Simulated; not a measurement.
# Pt4In2Sr4, HSE06: a self-consistent calculation at fixed positions

Program: an electronic-structure code (development build), plane waves with its own PAW datasets. The cell is strained, with displaced atoms. It was generated, and needn't be a real material.

## Input

Lengths are in Å, energies in eV and positions fractional. Keys for the starting density, mixing and convergence are left out.

```yaml
crystal:
  lattice:
    - [5.085645, 2.972086, 0.00892]
    - [5.099814, -2.996376, -0.00516]
    - [1.873592, -0.023479, -8.005496]
  atoms:
    - { symbol: Pt, position: [0.266285, 0.003239, 0.99592] }
    - { symbol: Pt, position: [0.009133, 0.740171, 0.495361] }
    - { symbol: Pt, position: [0.733823, 0.99592, 0.980536] }
    - { symbol: Pt, position: [0.000723, 0.268691, 0.494697] }
    - { symbol: In, position: [0.131871, 0.864772, 0.747813] }
    - { symbol: In, position: [0.866767, 0.145374, 0.248912] }
    - { symbol: Sr, position: [0.48086, 0.177103, 0.660419] }
    - { symbol: Sr, position: [0.781078, 0.507177, 0.85185] }
    - { symbol: Sr, position: [0.50408, 0.8171, 0.343407] }
    - { symbol: Sr, position: [0.232779, 0.498548, 0.149147] }
kpoints:
  mp_grid: { grid: [2, 2, 1], shift: [0, 0, 0] }
magnetization:
  spin_polarized: false
scf:
  occupations: { method: fermi_dirac, width: 0.0209 }
hamiltonian:
  pseudopotentials: { kind: paw }
  xc: hse06
basis:
  ecutwfc: 420
```

## Result

The hybrid ran on the mesh above. Its free energy and density were then corrected to a 4×4×3 mesh, by adding the change that a PBE run showed between the two meshes.

- Free energy: -75499.6854 eV per cell, -7549.9685 eV per atom (its zero depends on the PAW datasets)
- Valence electrons: 138
- k-points at the start of the run: 4
- Spin: not polarised

Electrons near each atom are the smooth valence density's integral over a sphere (radii in Å: Pt 1.40, In 1.40, Sr 1.40). The spheres may overlap, only waves up to 11 Å⁻¹ are summed, and the values aren't ionic charges.

| Atom | Electrons |
|---|---|
| Pt 1 | 17.08 |
| Pt 2 | 17.03 |
| Pt 3 | 17.07 |
| Pt 4 | 17.04 |
| In 5 | 11.69 |
| In 6 | 11.63 |
| Sr 7 | 8.10 |
| Sr 8 | 8.08 |
| Sr 9 | 8.08 |
| Sr 10 | 8.07 |

Long-wave Fourier components of the smooth valence density, as its integral over the cell times exp(-iG·r), in electrons:

| h k l | d, Å | Re | Im |
|---|---|---|---|
| 0 0 1 | 8.006 | 0.69 | 1.51 |
| 0 1 0 | 5.122 | 32.6 | 0.09 |
| 1 0 0 | 5.106 | 29.0 | -1.66 |
| 1 1 0 | 4.959 | 5.58 | -0.77 |
| 1 1 1 | 4.724 | -1.27 | -1.40 |
| 0 1 1 | 4.574 | 14.6 | 2.80 |
| 1 0 1 | 4.544 | -19.8 | 0.63 |
| 1 0 -1 | 4.100 | -25.9 | 1.85 |
| 0 1 -1 | 4.095 | 25.0 | -3.00 |
| 0 0 2 | 4.003 | 26.3 | 5.45 |
| 1 1 -1 | 3.843 | 1.72 | 1.49 |
| 1 1 2 | 3.532 | -2.28 | -1.00 |
| 0 1 2 | 3.358 | 3.39 | 3.65 |
| 1 0 2 | 3.339 | 1.26 | 0.34 |

This state isn't known to be the ground state.
